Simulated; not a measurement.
# AuLa, PBE: a self-consistent calculation at fixed positions

Program: an electronic-structure code (development build), plane waves with its own PAW datasets. The cell is a known structure type with other elements put in, then strained and with its atoms displaced. It was generated, and needn't be a real material.

## Input

Lengths are in Å, energies in eV and positions fractional. Keys for the starting density, mixing and convergence are left out.

```yaml
crystal:
  lattice:
    - [3.711711, -0.05772, 0.037766]
    - [-0.05772, 3.625896, 0.025468]
    - [0.037766, 0.025468, 3.777932]
  atoms:
    - { symbol: Au, position: [0.009791, 0.962113, 0.934506] }
    - { symbol: La, position: [0.372644, 0.526643, 0.509182] }
kpoints:
  mp_grid: { grid: [5, 5, 5], shift: [0.0, 0.0, 0.5] }
magnetization:
  spin_polarized: false
scf:
  occupations: { method: fermi_dirac }
  lower_state_search: "off"
hamiltonian:
  pseudopotentials: { kind: paw }
  xc: pbe
basis:
  ecutwfc: 420
```

## Result

- Free energy: -19400.3194 eV per cell, -9700.1597 eV per atom (its zero depends on the PAW datasets)
- Energy extrapolated to zero smearing: -19400.2866 eV per cell
- Valence electrons: 30
- k-points at the start of the run: 63
- Spin: not polarised

Electrons near each atom are the smooth valence density's integral over a sphere (radii in Å: Au 1.40, La 1.40). The spheres may overlap, only waves up to 11 Å⁻¹ are summed, and the values aren't ionic charges.

| Atom | Electrons |
|---|---|
| Au 1 | 18.00 |
| La 2 | 8.37 |

Long-wave Fourier components of the smooth valence density, as its integral over the cell times exp(-iG·r), in electrons:

| h k l | d, Å | Re | Im |
|---|---|---|---|
| 0 0 1 | 3.777 | 7.17 | 5.92 |
| 1 0 0 | 3.710 | 9.94 | -4.82 |
| 0 1 0 | 3.624 | 7.95 | 4.11 |
| 1 0 1 | 2.674 | 12.2 | 5.74 |
| 1 -1 0 | 2.635 | 11.5 | -0.52 |
| 0 1 1 | 2.634 | 11.2 | 5.53 |
| 1 0 -1 | 2.620 | 11.0 | -2.37 |
| 0 1 -1 | 2.597 | 13.0 | -2.08 |
| 1 1 0 | 2.552 | 12.1 | 3.44 |
| 1 -1 1 | 2.165 | 6.65 | -0.66 |
| 1 -1 -1 | 2.156 | 4.88 | -6.79 |
| 1 1 1 | 2.139 | 4.88 | 3.29 |
| 1 1 -1 | 2.091 | 5.93 | -2.86 |
| 0 0 2 | 1.889 | 5.32 | 4.53 |

This state isn't known to be the ground state.
